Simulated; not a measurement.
# Mg2Tl2, a composed functional with spin-orbit coupling: a self-consistent calculation at fixed positions

Program: an electronic-structure code (development build), plane waves with its own PAW datasets. The cell is strained, with displaced atoms. It was generated, and needn't be a real material.

## Input

Lengths are in Å, energies in eV and positions fractional. Keys for the starting density, mixing and convergence are left out.

```yaml
crystal:
  lattice:
    - [3.542007, 0.116787, -3.597097]
    - [0.072973, 3.500731, -0.043814]
    - [3.544585, 0.029159, 3.599674]
  atoms:
    - { symbol: Mg, position: [0.982483, 0.012554, 0.975814] }
    - { symbol: Mg, position: [0.49657, 0.001562, 0.505781] }
    - { symbol: Tl, position: [0.999045, 0.491633, 0.514753] }
    - { symbol: Tl, position: [0.488265, 0.513678, 0.983516] }
kpoints:
  mp_grid: { grid: [2, 3, 2], shift: [0, 0, 0] }
magnetization:
  noncollinear: true
  spin_orbit: true
scf:
  occupations: { method: fermi_dirac }
hamiltonian:
  pseudopotentials: { kind: paw_fr }
  xc:
    exchange: hjs_pbesol
    correlation: pbesol
    exx: { coeff: 0.19, omega: 0.254 }
basis:
  ecutwfc: 420
```

## Result

The hybrid ran on the mesh above. Its free energy and density were then corrected to a 4×5×4 mesh, by adding the change that a PBEsol run showed between the two meshes.

- Free energy: -26514.5399 eV per cell, -6628.6350 eV per atom (its zero depends on the PAW datasets)
- Valence electrons: 46
- k-points at the start of the run: 8
- Spin: spinor wavefunctions, with every site's spin moment under 0.01 μB

Electrons near each atom are the smooth valence density's integral over a sphere (radii in Å: Mg 1.40, Tl 1.40). The spheres may overlap, only waves up to 11 Å⁻¹ are summed, and the values aren't ionic charges.

| Atom | Electrons |
|---|---|
| Mg 1 | 8.86 |
| Mg 2 | 8.85 |
| Tl 3 | 11.45 |
| Tl 4 | 11.44 |

Long-wave Fourier components of the smooth valence density, as its integral over the cell times exp(-iG·r), in electrons:

| h k l | d, Å | Re | Im |
|---|---|---|---|
| 0 0 1 | 5.051 | -0.10 | 3.61 |
| 1 0 0 | 5.043 | -0.02 | 0.07 |
| 1 0 -1 | 3.598 | -1.28 | -0.45 |
| 1 0 1 | 3.541 | -1.29 | 1.12 |
| 0 1 0 | 3.498 | -1.05 | -0.40 |
| 1 1 0 | 2.939 | 0.01 | -0.35 |
| 0 1 1 | 2.892 | -0.02 | 0.47 |
| 0 1 -1 | 2.859 | -0.14 | 0.39 |
| 1 -1 0 | 2.813 | -0.19 | 2.39 |
| 1 1 1 | 2.542 | 24.1 | 1.35 |
| 1 1 -1 | 2.539 | 24.1 | -0.28 |
| 0 0 2 | 2.526 | 23.5 | 1.59 |
| 2 0 0 | 2.522 | 23.8 | 2.58 |
| 1 -1 -1 | 2.477 | 23.6 | 1.22 |

This state isn't known to be the ground state.
